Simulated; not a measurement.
# SrSn2Ag2, PBEsol: a self-consistent calculation at fixed positions

Program: an electronic-structure code (development build), plane waves with its own PAW datasets. The cell is strained, with displaced atoms. It was generated, and needn't be a real material.

## Input

Lengths are in Å, energies in eV and positions fractional. Keys for the starting density, mixing and convergence are left out.

```yaml
crystal:
  lattice:
    - [-0.01479, 4.67164, -0.006489]
    - [4.711865, -0.01479, 0.037671]
    - [2.301227, 2.336574, -5.788406]
  atoms:
    - { symbol: Sr, position: [0.974915, 0.969957, 0.023996] }
    - { symbol: Sn, position: [0.406149, 0.424962, 0.224114] }
    - { symbol: Sn, position: [0.633571, 0.577939, 0.775909] }
    - { symbol: Ag, position: [0.758539, 0.277043, 0.487896] }
    - { symbol: Ag, position: [0.23266, 0.756024, 0.51797] }
kpoints:
  mp_grid: { grid: [4, 4, 3], shift: [0.5, 0.0, 0.5] }
magnetization:
  spin_polarized: false
scf:
  occupations: { method: fermi_dirac }
  lower_state_search: "off"
hamiltonian:
  pseudopotentials: { kind: paw }
  xc: pbesol
basis:
  ecutwfc: 420
```

## Result

- Free energy: -30437.7258 eV per cell, -6087.5452 eV per atom (its zero depends on the PAW datasets)
- Energy extrapolated to zero smearing: -30437.6951 eV per cell
- Valence electrons: 76
- k-points at the start of the run: 24
- Spin: not polarised

Electrons near each atom are the smooth valence density's integral over a sphere (radii in Å: Sr 1.40, Sn 1.40, Ag 1.40). The spheres may overlap, only waves up to 11 Å⁻¹ are summed, and the values aren't ionic charges.

| Atom | Electrons |
|---|---|
| Sr 1 | 8.01 |
| Sn 2 | 12.40 |
| Sn 3 | 12.40 |
| Ag 4 | 18.08 |
| Ag 5 | 18.06 |

Long-wave Fourier components of the smooth valence density, as its integral over the cell times exp(-iG·r), in electrons:

| h k l | d, Å | Re | Im |
|---|---|---|---|
| 0 0 1 | 5.803 | -22.1 | -0.55 |
| 0 1 0 | 4.390 | -14.4 | 1.62 |
| 0 1 1 | 4.341 | -7.02 | 0.49 |
| 1 0 1 | 4.338 | -9.15 | 2.07 |
| 1 0 0 | 4.330 | -6.84 | 3.07 |
| 1 -1 0 | 3.328 | -4.56 | -5.72 |
| 1 1 1 | 3.307 | -4.75 | 1.23 |
| 0 1 -1 | 3.014 | 13.5 | 1.14 |
| 1 0 2 | 2.984 | 9.93 | -1.65 |
| 1 0 -1 | 2.976 | 8.31 | 0.13 |
| 0 1 2 | 2.967 | 18.7 | -1.04 |
| 1 -1 1 | 2.904 | 34.8 | 1.28 |
| 0 0 2 | 2.902 | 13.3 | -2.22 |
| 1 1 0 | 2.885 | 34.0 | -1.13 |

This state isn't known to be the ground state.
